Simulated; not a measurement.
# C2B4Ru4, a composed functional: a self-consistent calculation at fixed positions

Program: an electronic-structure code (development build), plane waves with its own PAW datasets. The cell is a known structure type with other elements put in, then strained and with its atoms displaced. It was generated, and needn't be a real material.

## Input

Lengths are in Å, energies in eV and positions fractional. Keys for the starting density, mixing and convergence are left out.

```yaml
crystal:
  lattice:
    - [4.330506, 0.006558, 0.001569]
    - [0.006558, 4.312349, -0.001455]
    - [0.002694, -0.002498, 7.409153]
  atoms:
    - { symbol: C, position: [0.967824, 0.477803, 0.209672] }
    - { symbol: C, position: [0.505402, 0.032244, 0.779843] }
    - { symbol: B, position: [0.261457, 0.515818, 0.036932] }
    - { symbol: B, position: [0.499162, 0.767035, 0.944708] }
    - { symbol: B, position: [0.752091, 0.513465, 0.042271] }
    - { symbol: B, position: [0.508391, 0.243465, 0.946976] }
    - { symbol: Ru, position: [0.007304, 0.993832, 0.49953] }
    - { symbol: Ru, position: [0.493992, 0.500031, 0.493219] }
    - { symbol: Ru, position: [0.499463, 0.000523, 0.208014] }
    - { symbol: Ru, position: [0.999072, 0.526106, 0.79369] }
kpoints:
  mp_grid: { grid: [3, 3, 1], shift: [0, 0, 0] }
magnetization:
  spin_polarized: false
scf:
  occupations: { method: fermi_dirac, width: 0.012 }
hamiltonian:
  pseudopotentials: { kind: paw }
  xc: { exchange: pbesol, correlation: pbesol, exx: { coeff: 0.133 } }
basis:
  ecutwfc: 420
```

## Result

The hybrid ran on the mesh above. Its free energy and density were then corrected to a 4×4×3 mesh, by adding the change that a PBEsol run showed between the two meshes.

- Free energy: -24396.3392 eV per cell, -2439.6339 eV per atom (its zero depends on the PAW datasets)
- Valence electrons: 84
- k-points at the start of the run: 5
- Spin: not polarised

Electrons near each atom are the smooth valence density's integral over a sphere (radii in Å: C 1.06, B 1.15, Ru 1.40). The spheres may overlap, only waves up to 11 Å⁻¹ are summed, and the values aren't ionic charges.

| Atom | Electrons |
|---|---|
| C 1 | 3.51 |
| C 2 | 3.64 |
| B 3 | 3.26 |
| B 4 | 3.38 |
| B 5 | 3.52 |
| B 6 | 3.49 |
| Ru 7 | 14.51 |
| Ru 8 | 14.54 |
| Ru 9 | 14.87 |
| Ru 10 | 14.94 |

Long-wave Fourier components of the smooth valence density, as its integral over the cell times exp(-iG·r), in electrons:

| h k l | d, Å | Re | Im |
|---|---|---|---|
| 0 0 1 | 7.409 | -9.81 | -0.20 |
| 1 0 0 | 4.330 | -4.20 | -0.20 |
| 0 1 0 | 4.312 | -3.57 | 1.81 |
| 1 0 1 | 3.740 | -2.79 | 17.0 |
| 1 0 -1 | 3.737 | -3.49 | -14.6 |
| 0 1 -1 | 3.728 | -1.85 | 15.1 |
| 0 1 1 | 3.726 | -4.98 | -14.8 |
| 0 0 2 | 3.705 | 4.02 | 1.50 |
| 1 1 0 | 3.060 | -4.43 | 1.61 |
| 1 -1 0 | 3.051 | -4.81 | -2.73 |
| 1 1 1 | 2.829 | -26.4 | -0.42 |
| 1 1 -1 | 2.829 | -21.2 | 0.49 |
| 1 -1 1 | 2.822 | -22.3 | -0.53 |
| 1 -1 -1 | 2.820 | -25.5 | 0.28 |

This state isn't known to be the ground state.
